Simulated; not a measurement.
# TeCe, r2SCAN: a self-consistent calculation at fixed positions

Program: an electronic-structure code (development build), plane waves with its own PAW datasets. The cell is a known structure type with other elements put in, at an estimated volume. It was generated, and needn't be a real material.

## Input

Lengths are in Å, energies in eV and positions fractional. Keys for the starting density, mixing and convergence are left out.

```yaml
crystal:
  lattice:
    - [3.91595, 0.0, 0.0]
    - [0.0, 3.91595, 0.0]
    - [0.0, 0.0, 3.91595]
  atoms:
    - { symbol: Te, position: [0.5, 0.5, 0.5] }
    - { symbol: Ce, position: [0.0, 0.0, 0.0] }
kpoints:
  mp_grid: { grid: [5, 5, 5], shift: [0.0, 0.0, 0.0] }
magnetization:
  spin_polarized: false
scf:
  occupations: { method: cold, width: 0.1896 }
  lower_state_search: "off"
hamiltonian:
  pseudopotentials: { kind: paw }
  xc: r2scan
basis:
  ecutwfc: 500
```

## Result

- Free energy: -13587.0836 eV per cell, -6793.5418 eV per atom (its zero depends on the PAW datasets)
- Energy extrapolated to zero smearing: -13587.0522 eV per cell
- Valence electrons: 28
- k-points at the start of the run: 10
- Spin: not polarised

Electrons near each atom are the smooth valence density's integral over a sphere (radii in Å: Te 1.40, Ce 1.40). The spheres may overlap, only waves up to 11 Å⁻¹ are summed, and the values aren't ionic charges.

| Atom | Electrons |
|---|---|
| Te 1 | 14.22 |
| Ce 2 | 9.29 |

Long-wave Fourier components of the smooth valence density, as its integral over the cell times exp(-iG·r), in electrons:

| h k l | d, Å | Re | Im |
|---|---|---|---|
| 0 0 1 | 3.916 | -4.95 | 0.00 |
| 0 1 0 | 3.916 | -4.95 | 0.00 |
| 1 0 0 | 3.916 | -4.95 | 0.00 |
| 0 1 1 | 2.769 | 12.6 | 0.00 |
| 0 1 -1 | 2.769 | 12.6 | 0.00 |
| 1 0 1 | 2.769 | 12.6 | 0.00 |
| 1 0 -1 | 2.769 | 12.6 | 0.00 |
| 1 1 0 | 2.769 | 12.6 | 0.00 |
| 1 -1 0 | 2.769 | 12.6 | 0.00 |
| 1 1 1 | 2.261 | -4.56 | 0.00 |
| 1 1 -1 | 2.261 | -4.56 | 0.00 |
| 1 -1 1 | 2.261 | -4.56 | 0.00 |
| 1 -1 -1 | 2.261 | -4.56 | 0.00 |
| 0 0 2 | 1.958 | 7.21 | 0.00 |

A later search on this cell and these settings reached a state 2.3 meV per atom lower, so the state above isn't the ground state.
